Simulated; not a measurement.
# IrCo2Te4, PBE: a self-consistent calculation at fixed positions

Program: an electronic-structure code (development build), plane waves with its own PAW datasets. The cell is a known structure type with other elements put in, then strained and with its atoms displaced. It was generated, and needn't be a real material.

## Input

Lengths are in Å, energies in eV and positions fractional. Keys for the starting density, mixing and convergence are left out.

```yaml
crystal:
  lattice:
    - [2.138615, 3.517099, 0.017861]
    - [-2.088504, 3.488168, 0.052615]
    - [-0.126063, -2.207052, 12.996765]
  atoms:
    - { symbol: Ir, position: [0.036767, 0.996297, 0.006614] }
    - { symbol: Co, position: [0.350724, 0.508974, 0.276534] }
    - { symbol: Co, position: [0.568098, 0.591428, 0.708933] }
    - { symbol: Te, position: [0.09163, 0.221931, 0.381729] }
    - { symbol: Te, position: [0.841954, 0.88941, 0.600166] }
    - { symbol: Te, position: [0.321046, 0.228308, 0.895196] }
    - { symbol: Te, position: [0.662363, 0.654606, 0.096495] }
kpoints:
  mp_grid: { grid: [5, 5, 2], shift: [0.0, 0.0, 0.5] }
magnetization:
  spin_polarized: false
scf:
  occupations: { method: cold, width: 0.1545 }
  lower_state_search: "off"
hamiltonian:
  pseudopotentials: { kind: paw }
  xc: pbe
basis:
  ecutwfc: 420
```

## Result

- Free energy: -50103.9404 eV per cell, -7157.7058 eV per atom (its zero depends on the PAW datasets)
- Energy extrapolated to zero smearing: -50103.9404 eV per cell
- Valence electrons: 115
- k-points at the start of the run: 25
- Spin: not polarised

Electrons near each atom are the smooth valence density's integral over a sphere (radii in Å: Ir 1.40, Co 1.39, Te 1.40). The spheres may overlap, only waves up to 11 Å⁻¹ are summed, and the values aren't ionic charges.

| Atom | Electrons |
|---|---|
| Ir 1 | 16.07 |
| Co 2 | 16.13 |
| Co 3 | 16.06 |
| Te 4 | 13.96 |
| Te 5 | 13.94 |
| Te 6 | 14.07 |
| Te 7 | 14.18 |

Long-wave Fourier components of the smooth valence density, as its integral over the cell times exp(-iG·r), in electrons:

| h k l | d, Å | Re | Im |
|---|---|---|---|
| 0 0 1 | 13.017 | 10.5 | -1.71 |
| 0 0 2 | 6.508 | 0.24 | -2.80 |
| 0 0 3 | 4.339 | 33.6 | 2.09 |
| 1 0 0 | 3.624 | -4.41 | -5.41 |
| 0 1 0 | 3.589 | -7.83 | 2.96 |
| 1 0 -1 | 3.583 | 10.7 | 1.37 |
| 0 1 -1 | 3.521 | 10.9 | -10.4 |
| 1 1 -1 | 3.482 | -0.58 | -4.29 |
| 1 1 0 | 3.459 | 7.26 | -8.93 |
| 1 0 1 | 3.407 | -17.8 | -11.8 |
| 0 1 1 | 3.402 | -1.06 | 8.82 |
| 1 0 -2 | 3.306 | -8.74 | -0.80 |
| 1 1 -2 | 3.275 | -6.05 | 7.45 |
| 0 0 4 | 3.254 | -6.84 | -4.53 |

This state isn't known to be the ground state.
